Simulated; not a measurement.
# La2Ni2O2As2, PBE: a self-consistent calculation at fixed positions

Program: an electronic-structure code (development build), plane waves with its own PAW datasets. The cell is a known structure type with other elements put in, at an estimated volume. It was generated, and needn't be a real material.

## Input

Lengths are in Å, energies in eV and positions fractional. Keys for the starting density, mixing and convergence are left out.

```yaml
crystal:
  lattice:
    - [4.162566, 0.0, 0.0]
    - [0.0, 4.162566, 0.0]
    - [0.0, 0.0, 8.333156]
  atoms:
    - { symbol: La, position: [0.25, 0.25, 0.1531] }
    - { symbol: La, position: [0.75, 0.75, 0.8469] }
    - { symbol: Ni, position: [0.75, 0.25, 0.5] }
    - { symbol: Ni, position: [0.25, 0.75, 0.5] }
    - { symbol: O, position: [0.75, 0.25, 0.0] }
    - { symbol: O, position: [0.25, 0.75, 0.0] }
    - { symbol: As, position: [0.25, 0.25, 0.626] }
    - { symbol: As, position: [0.75, 0.75, 0.374] }
kpoints:
  mp_grid: { grid: [4, 4, 2], shift: [0.5, 0.5, 0.5] }
magnetization:
  spin_polarized: false
scf:
  occupations: { method: fermi_dirac, width: 0.0152 }
  lower_state_search: "off"
hamiltonian:
  pseudopotentials: { kind: paw }
  xc: pbe
basis:
  ecutwfc: 420
```

## Result

- Free energy: -35036.7018 eV per cell, -4379.5877 eV per atom (its zero depends on the PAW datasets)
- Energy extrapolated to zero smearing: -35036.6955 eV per cell
- Valence electrons: 100
- k-points at the start of the run: 3
- Spin: not polarised

Electrons near each atom are the smooth valence density's integral over a sphere (radii in Å: La 1.40, Ni 1.38, O 0.95, As 1.40). The spheres may overlap, only waves up to 11 Å⁻¹ are summed, and the values aren't ionic charges.

| Atom | Electrons |
|---|---|
| La 1 | 8.19 |
| La 2 | 8.19 |
| Ni 3 | 17.94 |
| Ni 4 | 17.94 |
| O 5 | 5.65 |
| O 6 | 5.65 |
| As 7 | 14.32 |
| As 8 | 14.32 |

Long-wave Fourier components of the smooth valence density, as its integral over the cell times exp(-iG·r), in electrons:

| h k l | d, Å | Re | Im |
|---|---|---|---|
| 0 0 1 | 8.333 | -31.9 | 0.00 |
| 0 0 2 | 4.167 | 36.8 | 0.00 |
| 0 1 1 | 3.724 | 7.22 | 0.00 |
| 0 1 -1 | 3.724 | -7.22 | 0.00 |
| 1 0 1 | 3.724 | 7.22 | 0.00 |
| 1 0 -1 | 3.724 | -7.22 | 0.00 |
| 0 1 2 | 2.945 | -27.2 | 0.00 |
| 0 1 -2 | 2.945 | 27.2 | 0.00 |
| 1 0 2 | 2.945 | -27.2 | 0.00 |
| 1 0 -2 | 2.945 | 27.2 | 0.00 |
| 1 1 0 | 2.943 | 8.36 | 0.00 |
| 1 -1 0 | 2.943 | -8.36 | 0.00 |
| 0 0 3 | 2.778 | -10.5 | 0.00 |
| 1 1 1 | 2.775 | -8.20 | 0.00 |

This state isn't known to be the ground state.
